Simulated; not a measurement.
# SeSn3, a composed functional: a self-consistent calculation at fixed positions

Program: an electronic-structure code (development build), plane waves with its own PAW datasets. The cell is a known structure type with other elements put in, then strained and with its atoms displaced. It was generated, and needn't be a real material.

## Input

Lengths are in Å, energies in eV and positions fractional. Keys for the starting density, mixing and convergence are left out.

```yaml
crystal:
  lattice:
    - [4.623368, 0.075549, -0.028935]
    - [0.075549, 4.652344, -0.068614]
    - [-0.028935, -0.068614, 5.014211]
  atoms:
    - { symbol: Se, position: [0.012424, 0.028601, 0.985272] }
    - { symbol: Sn, position: [0.03946, 0.523778, 0.471019] }
    - { symbol: Sn, position: [0.542474, 0.030641, 0.497205] }
    - { symbol: Sn, position: [0.56716, 0.419545, 0.006128] }
kpoints:
  mp_grid: { grid: [4, 4, 4], shift: [0.0, 0.5, 0.5] }
magnetization:
  spin_polarized: false
scf:
  occupations: { method: fermi_dirac }
  lower_state_search: "off"
hamiltonian:
  pseudopotentials: { kind: paw }
  xc:
    exchange: { pbe: { weight: 1.0, kappa: 0.661, mu: 0.2421 } }
    correlation: pbe
basis:
  ecutwfc: 420
```

## Result

- Free energy: -23594.0116 eV per cell, -5898.5029 eV per atom (its zero depends on the PAW datasets)
- Energy extrapolated to zero smearing: -23593.9698 eV per cell
- Valence electrons: 58
- k-points at the start of the run: 32
- Spin: not polarised

Electrons near each atom are the smooth valence density's integral over a sphere (radii in Å: Se 1.40, Sn 1.40). The spheres may overlap, only waves up to 11 Å⁻¹ are summed, and the values aren't ionic charges.

| Atom | Electrons |
|---|---|
| Se 1 | 14.85 |
| Sn 2 | 12.06 |
| Sn 3 | 12.11 |
| Sn 4 | 12.16 |

Long-wave Fourier components of the smooth valence density, as its integral over the cell times exp(-iG·r), in electrons:

| h k l | d, Å | Re | Im |
|---|---|---|---|
| 0 0 1 | 5.012 | 2.68 | -1.37 |
| 0 1 0 | 4.649 | 3.66 | -8.06 |
| 1 0 0 | 4.621 | 3.52 | 3.57 |
| 0 1 -1 | 3.458 | 3.35 | -8.93 |
| 1 0 -1 | 3.417 | 3.74 | 2.59 |
| 1 0 1 | 3.379 | 3.50 | 2.52 |
| 0 1 1 | 3.362 | 3.83 | -3.16 |
| 1 1 0 | 3.332 | 4.02 | 5.10 |
| 1 -1 0 | 3.226 | -0.58 | -4.27 |
| 1 1 -1 | 2.812 | 30.5 | -10.3 |
| 1 1 1 | 2.739 | 31.5 | -6.13 |
| 1 -1 1 | 2.727 | 29.1 | -3.93 |
| 1 -1 -1 | 2.698 | 29.2 | -8.32 |
| 0 0 2 | 2.506 | 29.4 | 3.91 |

This state isn't known to be the ground state.
